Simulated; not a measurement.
# AsBi, PBEsol: a self-consistent calculation at fixed positions

Program: an electronic-structure code (development build), plane waves with its own PAW datasets. The cell is a known structure type with other elements put in, at an estimated volume. It was generated, and needn't be a real material.

## Input

Lengths are in Å, energies in eV and positions fractional. Keys for the starting density, mixing and convergence are left out.

```yaml
crystal:
  lattice:
    - [0.0, 4.198635, 0.0]
    - [4.198635, 0.0, 0.0]
    - [2.099318, 2.099318, -3.295618]
  atoms:
    - { symbol: As, position: [0.414, 0.414, 0.172] }
    - { symbol: Bi, position: [0.0, 0.0, 0.0] }
kpoints:
  mp_grid: { grid: [5, 5, 6], shift: [0.0, 0.0, 0.5] }
magnetization:
  spin_polarized: false
scf:
  occupations: { method: fermi_dirac }
  lower_state_search: "off"
hamiltonian:
  pseudopotentials: { kind: paw }
  xc: pbesol
basis:
  ecutwfc: 420
```

## Result

- Free energy: -17054.9904 eV per cell, -8527.4952 eV per atom (its zero depends on the PAW datasets)
- Energy extrapolated to zero smearing: -17054.9878 eV per cell
- Valence electrons: 30
- k-points at the start of the run: 45
- Spin: not polarised

Electrons near each atom are the smooth valence density's integral over a sphere (radii in Å: As 1.40, Bi 1.40). The spheres may overlap, only waves up to 11 Å⁻¹ are summed, and the values aren't ionic charges.

| Atom | Electrons |
|---|---|
| As 1 | 13.92 |
| Bi 2 | 12.75 |

Long-wave Fourier components of the smooth valence density, as its integral over the cell times exp(-iG·r), in electrons:

| h k l | d, Å | Re | Im |
|---|---|---|---|
| 0 1 0 | 3.541 | -0.30 | -5.71 |
| 0 1 1 | 3.541 | -0.30 | 5.71 |
| 1 0 0 | 3.541 | -0.30 | -5.71 |
| 1 0 1 | 3.541 | -0.30 | 5.71 |
| 0 0 1 | 3.296 | 13.7 | -9.44 |
| 1 1 1 | 2.969 | 17.7 | 0.00 |
| 1 -1 0 | 2.969 | 17.7 | 0.00 |
| 1 1 2 | 2.206 | 8.90 | -6.92 |
| 1 -1 1 | 2.206 | 8.90 | -6.91 |
| 1 -1 -1 | 2.206 | 8.90 | 6.91 |
| 1 1 0 | 2.206 | 8.90 | 6.91 |
| 0 2 1 | 2.099 | 12.3 | 0.00 |
| 2 0 1 | 2.099 | 12.3 | 0.00 |
| 0 1 2 | 1.947 | 4.48 | 6.88 |

This state isn't known to be the ground state.
